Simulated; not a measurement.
# Te3Li6, r2SCAN: a self-consistent calculation at fixed positions

Program: an electronic-structure code (development build), plane waves with its own PAW datasets. The cell is a slab in vacuum. It was generated, and needn't be a real material.

## Input

Lengths are in Å, energies in eV and positions fractional. Keys for the starting density, mixing and convergence are left out.

```yaml
crystal:
  lattice:
    - [8.209512, 0.0, 0.0]
    - [-1.380541, -4.516145, 0.0]
    - [0.0, 0.0, 21.77175013]
  atoms:
    - { symbol: Te, position: [0.593838, 0.201817, 0.44781116] }
    - { symbol: Te, position: [0.13935, 0.532013, 0.51881779] }
    - { symbol: Te, position: [0.683134, 0.720356, 0.60958582] }
    - { symbol: Li, position: [0.983187, 0.415485, 0.42019439] }
    - { symbol: Li, position: [0.507067, 0.664369, 0.50902299] }
    - { symbol: Li, position: [0.06107, 0.957709, 0.5974659] }
    - { symbol: Li, position: [0.675949, 0.745564, 0.39041418] }
    - { symbol: Li, position: [0.251348, 0.075362, 0.46002625] }
    - { symbol: Li, position: [0.779936, 0.292654, 0.54849105] }
kpoints:
  mp_grid: { grid: [3, 4, 1], shift: [0.0, 0.5, 0.0] }
magnetization:
  spin_polarized: false
scf:
  occupations: { method: fermi_dirac }
  lower_state_search: "off"
hamiltonian:
  pseudopotentials: { kind: paw }
  xc: r2scan
efield:
  axis: 3
  dipole_correction: true
  amplitude: 0.028
basis:
  ecutwfc: 500
```

## Result

- Free energy: -22221.6670 eV per cell, -2469.0741 eV per atom (its zero depends on the PAW datasets)
- Energy extrapolated to zero smearing: -22221.6094 eV per cell
- Valence electrons: 66
- k-points at the start of the run: 6
- Spin: not polarised

Electrons near each atom are the smooth valence density's integral over a sphere (radii in Å: Te 1.40, Li 1.40). The spheres may overlap, only waves up to 11 Å⁻¹ are summed, and the values aren't ionic charges.

| Atom | Electrons |
|---|---|
| Te 1 | 14.23 |
| Te 2 | 14.23 |
| Te 3 | 14.12 |
| Li 4 | 2.55 |
| Li 5 | 2.71 |
| Li 6 | 2.33 |
| Li 7 | 2.46 |
| Li 8 | 2.55 |
| Li 9 | 2.67 |

Long-wave Fourier components of the smooth valence density, as its integral over the cell times exp(-iG·r), in electrons:

| h k l | d, Å | Re | Im |
|---|---|---|---|
| 0 0 1 | 21.772 | -58.8 | 5.67 |
| 0 0 2 | 10.886 | 40.6 | -7.51 |
| 1 0 0 | 7.851 | -7.37 | 12.3 |
| 1 0 1 | 7.385 | 1.78 | -6.23 |
| 1 0 -1 | 7.385 | 9.77 | -10.3 |
| 0 0 3 | 7.257 | -19.3 | 4.14 |
| 1 0 2 | 6.368 | 3.11 | -6.39 |
| 1 0 -2 | 6.368 | -6.68 | 3.16 |
| 0 0 4 | 5.443 | 2.65 | 2.54 |
| 1 0 3 | 5.329 | -4.34 | 20.5 |
| 1 0 -3 | 5.329 | -1.09 | 4.16 |
| 1 -1 0 | 4.528 | -5.80 | 3.09 |
| 0 1 0 | 4.516 | -10.5 | 3.23 |
| 1 0 4 | 4.473 | 1.59 | -30.2 |

This state isn't known to be the ground state.
